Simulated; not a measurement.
# Sb2Rb2Ta2, HSE06: a self-consistent calculation at fixed positions

Program: an electronic-structure code (development build), plane waves with its own PAW datasets. The cell is a known structure type with other elements put in, then strained and with its atoms displaced. It was generated, and needn't be a real material.

## Input

Lengths are in Å, energies in eV and positions fractional. Keys for the starting density, mixing and convergence are left out.

```yaml
crystal:
  lattice:
    - [4.850902, -0.250186, -0.171581]
    - [-0.250186, 4.668239, -0.103747]
    - [-0.306858, -0.185542, 8.421432]
  atoms:
    - { symbol: Sb, position: [0.015423, 0.48201, 0.166671] }
    - { symbol: Sb, position: [0.54954, 0.023517, 0.859807] }
    - { symbol: Rb, position: [0.019115, 0.538402, 0.623325] }
    - { symbol: Rb, position: [0.499223, 0.008412, 0.336873] }
    - { symbol: Ta, position: [0.984673, 0.961056, 0.019631] }
    - { symbol: Ta, position: [0.495028, 0.525407, 0.034379] }
kpoints:
  mp_grid: { grid: [2, 3, 1], shift: [0, 0, 0] }
magnetization:
  spin_polarized: false
scf:
  occupations: { method: fermi_dirac }
hamiltonian:
  pseudopotentials: { kind: paw }
  xc: hse06
basis:
  ecutwfc: 420
```

## Result

The hybrid ran on the mesh above. Its free energy and density were then corrected to a 4×4×2 mesh, by adding the change that a PBE run showed between the two meshes.

- Free energy: -39380.1618 eV per cell, -6563.3603 eV per atom (its zero depends on the PAW datasets)
- Valence electrons: 74
- k-points at the start of the run: 4
- Spin: not polarised

Electrons near each atom are the smooth valence density's integral over a sphere (radii in Å: Sb 1.40, Rb 1.40, Ta 1.40). The spheres may overlap, only waves up to 11 Å⁻¹ are summed, and the values aren't ionic charges.

| Atom | Electrons |
|---|---|
| Sb 1 | 13.54 |
| Sb 2 | 13.41 |
| Rb 3 | 7.46 |
| Rb 4 | 7.52 |
| Ta 5 | 11.28 |
| Ta 6 | 11.17 |

Long-wave Fourier components of the smooth valence density, as its integral over the cell times exp(-iG·r), in electrons:

| h k l | d, Å | Re | Im |
|---|---|---|---|
| 0 0 1 | 8.398 | 29.4 | -6.55 |
| 1 0 0 | 4.820 | 0.39 | 2.37 |
| 0 1 0 | 4.645 | -0.02 | 2.00 |
| 1 0 -1 | 4.324 | 0.89 | 11.0 |
| 0 0 2 | 4.199 | 6.15 | -5.22 |
| 0 1 -1 | 4.153 | 2.94 | -9.06 |
| 1 0 1 | 4.051 | -5.14 | -5.33 |
| 0 1 1 | 3.981 | 1.97 | 11.1 |
| 1 -1 0 | 3.540 | -14.6 | 3.24 |
| 1 0 -2 | 3.291 | 3.77 | 25.1 |
| 1 -1 -1 | 3.282 | 8.22 | 3.71 |
| 1 -1 1 | 3.242 | 9.78 | 1.96 |
| 0 1 -2 | 3.195 | -1.57 | -23.0 |
| 1 1 0 | 3.179 | -13.0 | 7.26 |

This state isn't known to be the ground state.
